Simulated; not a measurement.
# SnAuNi, PBE0: a self-consistent calculation at fixed positions

Program: an electronic-structure code (development build), plane waves with its own PAW datasets. The cell is a known structure type with other elements put in, then strained and with its atoms displaced. It was generated, and needn't be a real material.

## Input

Lengths are in Å, energies in eV and positions fractional. Keys for the starting density, mixing and convergence are left out.

```yaml
crystal:
  lattice:
    - [-0.029065, 2.970991, 3.023771]
    - [3.002655, 0.020361, 2.974344]
    - [2.994658, 2.913567, 0.028359]
  atoms:
    - { symbol: Sn, position: [0.992847, 0.995348, 0.012083] }
    - { symbol: Au, position: [0.741621, 0.747063, 0.741559] }
    - { symbol: Ni, position: [0.51738, 0.488075, 0.519426] }
kpoints:
  mp_grid: { grid: [3, 3, 3], shift: [0, 0, 0] }
magnetization:
  spin_polarized: false
scf:
  occupations: { method: fermi_dirac }
hamiltonian:
  pseudopotentials: { kind: paw }
  xc: pbe0
basis:
  ecutwfc: 420
```

## Result

The hybrid ran on the mesh above. Its free energy and density were then corrected to a 5×5×5 mesh, by adding the change that a PBE run showed between the two meshes.

- Free energy: -25014.0144 eV per cell, -8338.0048 eV per atom (its zero depends on the PAW datasets)
- Valence electrons: 51
- k-points at the start of the run: 14
- Spin: not polarised

Electrons near each atom are the smooth valence density's integral over a sphere (radii in Å: Sn 1.40, Au 1.40, Ni 1.38). The spheres may overlap, only waves up to 11 Å⁻¹ are summed, and the values aren't ionic charges.

| Atom | Electrons |
|---|---|
| Sn 1 | 12.48 |
| Au 2 | 18.36 |
| Ni 3 | 17.75 |

Long-wave Fourier components of the smooth valence density, as its integral over the cell times exp(-iG·r), in electrons:

| h k l | d, Å | Re | Im |
|---|---|---|---|
| 1 0 0 | 3.489 | -6.10 | 15.1 |
| 1 1 1 | 3.444 | -3.68 | -10.7 |
| 0 1 0 | 3.412 | -5.71 | 12.1 |
| 0 0 1 | 3.400 | -6.14 | 14.0 |
| 0 1 1 | 3.013 | 10.2 | -1.87 |
| 1 1 0 | 2.984 | 10.1 | -0.70 |
| 1 0 1 | 2.931 | 9.71 | -4.57 |
| 1 0 -1 | 2.127 | 24.5 | 0.81 |
| 2 1 1 | 2.119 | 23.9 | -1.31 |
| 1 -1 0 | 2.114 | 24.1 | -1.68 |
| 1 2 1 | 2.113 | 24.2 | 0.34 |
| 1 1 2 | 2.088 | 23.4 | -2.11 |
| 0 1 -1 | 2.064 | 23.4 | 2.44 |
| 1 -1 -1 | 1.825 | -5.29 | -4.84 |

This state isn't known to be the ground state.
